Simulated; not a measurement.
# Nd4Pt4Ga4, PBE: a self-consistent calculation at fixed positions

Program: an electronic-structure code (development build), plane waves with its own PAW datasets. The cell is a known structure type with other elements put in, at an estimated volume. It was generated, and needn't be a real material.

## Input

Lengths are in Å, energies in eV and positions fractional. Keys for the starting density, mixing and convergence are left out.

```yaml
crystal:
  lattice:
    - [7.017303, 0.0, 0.0]
    - [0.0, 4.48223, 0.0]
    - [0.0, 0.0, 7.76519]
  atoms:
    - { symbol: Nd, position: [0.975, 0.25, 0.697] }
    - { symbol: Nd, position: [0.525, 0.75, 0.197] }
    - { symbol: Nd, position: [0.475, 0.25, 0.803] }
    - { symbol: Nd, position: [0.025, 0.75, 0.303] }
    - { symbol: Pt, position: [0.215, 0.25, 0.107] }
    - { symbol: Pt, position: [0.285, 0.75, 0.607] }
    - { symbol: Pt, position: [0.715, 0.25, 0.393] }
    - { symbol: Pt, position: [0.785, 0.75, 0.893] }
    - { symbol: Ga, position: [0.327, 0.25, 0.415] }
    - { symbol: Ga, position: [0.173, 0.75, 0.915] }
    - { symbol: Ga, position: [0.827, 0.25, 0.085] }
    - { symbol: Ga, position: [0.673, 0.75, 0.585] }
kpoints:
  mp_grid: { grid: [3, 4, 3], shift: [0.0, 0.5, 0.0] }
magnetization:
  spin_polarized: false
scf:
  occupations: { method: fermi_dirac, width: 0.0134 }
  lower_state_search: "off"
hamiltonian:
  pseudopotentials: { kind: paw }
  xc: pbe
basis:
  ecutwfc: 420
```

## Result

- Free energy: -94553.0303 eV per cell, -7879.4192 eV per atom (its zero depends on the PAW datasets)
- Energy extrapolated to zero smearing: -94553.0026 eV per cell
- Valence electrons: 180
- k-points at the start of the run: 8
- Spin: not polarised

Electrons near each atom are the smooth valence density's integral over a sphere (radii in Å: Nd 1.40, Pt 1.40, Ga 1.40). The spheres may overlap, only waves up to 11 Å⁻¹ are summed, and the values aren't ionic charges.

| Atom | Electrons |
|---|---|
| Nd 1 | 11.60 |
| Nd 2 | 11.60 |
| Nd 3 | 11.60 |
| Nd 4 | 11.60 |
| Pt 5 | 17.07 |
| Pt 6 | 17.07 |
| Pt 7 | 17.07 |
| Pt 8 | 17.07 |
| Ga 9 | 12.17 |
| Ga 10 | 12.17 |
| Ga 11 | 12.17 |
| Ga 12 | 12.17 |

Long-wave Fourier components of the smooth valence density, as its integral over the cell times exp(-iG·r), in electrons:

| h k l | d, Å | Re | Im |
|---|---|---|---|
| 1 0 1 | 5.206 | 14.9 | 0.00 |
| 1 0 -1 | 5.206 | 14.9 | 0.00 |
| 0 0 2 | 3.883 | 4.57 | 0.00 |
| 0 1 1 | 3.882 | -21.5 | 0.00 |
| 0 1 -1 | 3.882 | 21.5 | 0.00 |
| 2 0 0 | 3.509 | -37.5 | 0.00 |
| 1 0 2 | 3.397 | -13.0 | 0.00 |
| 1 0 -2 | 3.397 | 13.0 | 0.00 |
| 1 1 1 | 3.397 | -8.87 | 0.00 |
| 1 1 -1 | 3.397 | -8.87 | 0.00 |
| 1 -1 1 | 3.397 | 8.87 | 0.00 |
| 1 -1 -1 | 3.397 | 8.87 | 0.00 |
| 2 0 1 | 3.197 | -4.73 | 0.00 |
| 2 0 -1 | 3.197 | 4.73 | 0.00 |

This state isn't known to be the ground state.
